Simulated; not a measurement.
# Ta2O5, Hartree-Fock: a self-consistent calculation at fixed positions

Program: an electronic-structure code (development build), plane waves with its own PAW datasets. The cell is strained, with displaced atoms. It was generated, and needn't be a real material.

## Input

Lengths are in Å, energies in eV and positions fractional. Keys for the starting density, mixing and convergence are left out.

```yaml
crystal:
  lattice:
    - [2.58150176, 2.31077284, -0.0008008]
    - [2.58632868, -2.31614017, 0.0006608]
    - [1.80829623, -0.0001484, -5.50289036]
  atoms:
    - { symbol: Ta, position: [0.21894868, 0.19318803, 0.72514283] }
    - { symbol: Ta, position: [0.78527661, 0.77113209, 0.25921527] }
    - { symbol: O, position: [0.36509762, 0.02926032, 0.05127086] }
    - { symbol: O, position: [0.98063699, 0.64092704, 0.92609707] }
    - { symbol: O, position: [0.77281531, 0.40904489, 0.66753491] }
    - { symbol: O, position: [0.58639108, 0.22888207, 0.32155018] }
    - { symbol: O, position: [0.19214462, 0.81640871, 0.49657328] }
kpoints:
  mp_grid: { grid: [3, 3, 2], shift: [0, 0, 0] }
magnetization:
  spin_polarized: false
scf:
  occupations: { method: fermi_dirac }
hamiltonian:
  pseudopotentials: { kind: paw }
  xc: hf
basis:
  ecutwfc: 420
```

## Result

The hybrid ran on the mesh above. Its free energy and density were then corrected to a 5×5×3 mesh, by adding the change that a PBE run showed between the two meshes.

- Free energy: -22409.9748 eV per cell, -3201.4250 eV per atom (its zero depends on the PAW datasets)
- Valence electrons: 56
- k-points at the start of the run: 10
- Spin: not polarised

Electrons near each atom are the smooth valence density's integral over a sphere (radii in Å: Ta 1.40, O 0.95). The spheres may overlap, only waves up to 11 Å⁻¹ are summed, and the values aren't ionic charges.

| Atom | Electrons |
|---|---|
| Ta 1 | 11.85 |
| Ta 2 | 11.67 |
| O 3 | 5.96 |
| O 4 | 5.97 |
| O 5 | 6.17 |
| O 6 | 6.17 |
| O 7 | 6.01 |

Long-wave Fourier components of the smooth valence density, as its integral over the cell times exp(-iG·r), in electrons:

| h k l | d, Å | Re | Im |
|---|---|---|---|
| 0 0 1 | 5.503 | -2.47 | 0.37 |
| 0 1 0 | 3.371 | 3.62 | 0.25 |
| 1 0 0 | 3.364 | 2.76 | -0.35 |
| 0 1 1 | 3.195 | 9.95 | -3.46 |
| 1 0 1 | 3.190 | 10.2 | 5.99 |
| 0 0 2 | 2.751 | -5.37 | -0.37 |
| 0 1 -1 | 2.634 | -5.91 | 6.88 |
| 1 0 -1 | 2.630 | -6.88 | -7.58 |
| 1 1 1 | 2.559 | -1.59 | 0.99 |
| 1 1 0 | 2.455 | -7.32 | -0.77 |
| 0 1 2 | 2.397 | -1.53 | 6.64 |
| 1 0 2 | 2.396 | -0.76 | -7.84 |
| 1 -1 0 | 2.313 | -2.59 | -16.0 |
| 1 1 2 | 2.205 | -4.20 | 0.05 |

This state isn't known to be the ground state.
